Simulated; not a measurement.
# Pt2CdSr2, PBE: a self-consistent calculation at fixed positions

Program: an electronic-structure code (development build), plane waves with its own PAW datasets. The cell is strained, with displaced atoms. It was generated, and needn't be a real material.

## Input

Lengths are in Å, energies in eV and positions fractional. Keys for the starting density, mixing and convergence are left out.

```yaml
crystal:
  lattice:
    - [-2.246006, 2.948522, 4.502274]
    - [4.479491, 0.01558, -0.016279]
    - [2.266286, 3.144362, -4.618723]
  atoms:
    - { symbol: Pt, position: [0.726577, 0.480385, 0.743379] }
    - { symbol: Pt, position: [0.222988, 0.524143, 0.232705] }
    - { symbol: Cd, position: [0.96195, 0.982348, 0.035023] }
    - { symbol: Sr, position: [0.696269, 0.203275, 0.314238] }
    - { symbol: Sr, position: [0.299789, 0.811692, 0.673681] }
kpoints:
  mp_grid: { grid: [4, 5, 4], shift: [0.0, 0.5, 0.0] }
magnetization:
  spin_polarized: false
scf:
  occupations: { method: fermi_dirac, width: 0.1322 }
  lower_state_search: "off"
hamiltonian:
  pseudopotentials: { kind: paw }
  xc: pbe
basis:
  ecutwfc: 420
```

## Result

- Free energy: -40392.2602 eV per cell, -8078.4520 eV per atom (its zero depends on the PAW datasets)
- Energy extrapolated to zero smearing: -40392.2120 eV per cell
- Valence electrons: 76
- k-points at the start of the run: 42
- Spin: not polarised

Electrons near each atom are the smooth valence density's integral over a sphere (radii in Å: Pt 1.40, Cd 1.40, Sr 1.40). The spheres may overlap, only waves up to 11 Å⁻¹ are summed, and the values aren't ionic charges.

| Atom | Electrons |
|---|---|
| Pt 1 | 16.93 |
| Pt 2 | 16.96 |
| Cd 3 | 18.96 |
| Sr 4 | 8.10 |
| Sr 5 | 8.10 |

Long-wave Fourier components of the smooth valence density, as its integral over the cell times exp(-iG·r), in electrons:

| h k l | d, Å | Re | Im |
|---|---|---|---|
| 0 0 1 | 5.154 | 11.5 | -3.94 |
| 1 0 0 | 4.972 | 12.3 | 4.04 |
| 1 0 -1 | 4.550 | 33.9 | 10.0 |
| 1 -1 -1 | 4.030 | -6.84 | 2.89 |
| 0 1 0 | 4.008 | -6.99 | 1.94 |
| 0 1 1 | 3.620 | 6.38 | -1.37 |
| 1 -1 0 | 3.597 | -0.06 | 0.59 |
| 1 0 1 | 3.045 | 1.49 | -4.40 |
| 1 -1 -2 | 2.873 | 18.4 | 6.98 |
| 0 1 -1 | 2.846 | 14.9 | 4.01 |
| 2 -1 -1 | 2.798 | 14.4 | 6.66 |
| 1 1 0 | 2.794 | 21.2 | 4.54 |
| 1 0 -2 | 2.758 | 18.7 | 7.47 |
| 2 0 -1 | 2.674 | 16.3 | 7.82 |

This state isn't known to be the ground state.
